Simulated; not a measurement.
# S4Tl2In2, a composed functional: a self-consistent calculation at fixed positions

Program: an electronic-structure code (development build), plane waves with its own PAW datasets. The cell is strained, with displaced atoms. It was generated, and needn't be a real material.

## Input

Lengths are in Å, energies in eV and positions fractional. Keys for the starting density, mixing and convergence are left out.

```yaml
crystal:
  lattice:
    - [3.886923, 0.067053, 0.018993]
    - [-1.885392, 3.413782, 0.001318]
    - [0.073789, 0.048516, 15.431066]
  atoms:
    - { symbol: S, position: [0.373824, 0.732624, 0.587834] }
    - { symbol: S, position: [0.686003, 0.316254, 0.096544] }
    - { symbol: S, position: [0.352236, 0.728881, 0.887562] }
    - { symbol: S, position: [0.599828, 0.282475, 0.397146] }
    - { symbol: Tl, position: [0.30014, 0.645949, 0.254567] }
    - { symbol: Tl, position: [0.657174, 0.360547, 0.739128] }
    - { symbol: In, position: [0.958549, 0.027291, 0.012097] }
    - { symbol: In, position: [0.945799, 0.994322, 0.512789] }
kpoints:
  mp_grid: { grid: [5, 5, 2], shift: [0.0, 0.0, 0.5] }
magnetization:
  spin_polarized: false
scf:
  occupations: { method: fermi_dirac }
  lower_state_search: "off"
hamiltonian:
  pseudopotentials: { kind: paw }
  xc: { exchange: { rpbe: 0.29, pbe: 0.71 }, correlation: lyp }
basis:
  ecutwfc: 420
```

## Result

- Free energy: -37680.2235 eV per cell, -4710.0279 eV per atom (its zero depends on the PAW datasets)
- Energy extrapolated to zero smearing: -37680.2206 eV per cell
- Valence electrons: 76
- k-points at the start of the run: 25
- Spin: not polarised

Electrons near each atom are the smooth valence density's integral over a sphere (radii in Å: S 1.32, Tl 1.40, In 1.40). The spheres may overlap, only waves up to 11 Å⁻¹ are summed, and the values aren't ionic charges.

| Atom | Electrons |
|---|---|
| S 1 | 5.45 |
| S 2 | 5.39 |
| S 3 | 5.15 |
| S 4 | 5.21 |
| Tl 5 | 11.16 |
| Tl 6 | 11.16 |
| In 7 | 11.37 |
| In 8 | 11.45 |

Long-wave Fourier components of the smooth valence density, as the integral over the cell of the density times exp(-iG·r), in electrons:

| h k l | d, Å | Re | Im |
|---|---|---|---|
| 0 0 1 | 15.430 | -1.60 | 0.04 |
| 0 0 2 | 7.715 | 6.70 | -3.72 |
| 0 0 3 | 5.143 | 1.44 | 0.05 |
| 0 0 4 | 3.858 | 22.0 | -6.36 |
| 0 1 0 | 3.446 | 3.94 | -0.64 |
| 1 0 0 | 3.435 | 0.87 | 4.01 |
| 0 1 1 | 3.367 | 4.47 | -1.23 |
| 1 0 1 | 3.361 | -6.10 | -1.92 |
| 0 1 -1 | 3.359 | -4.90 | -2.17 |
| 1 0 -1 | 3.345 | 10.3 | 2.07 |
| 1 -1 0 | 3.336 | 0.87 | 4.32 |
| 1 -1 1 | 3.264 | 7.03 | 2.92 |
| 1 -1 -1 | 3.257 | -8.71 | -0.48 |
| 0 1 2 | 3.153 | 22.4 | -2.81 |

This state isn't known to be the ground state.
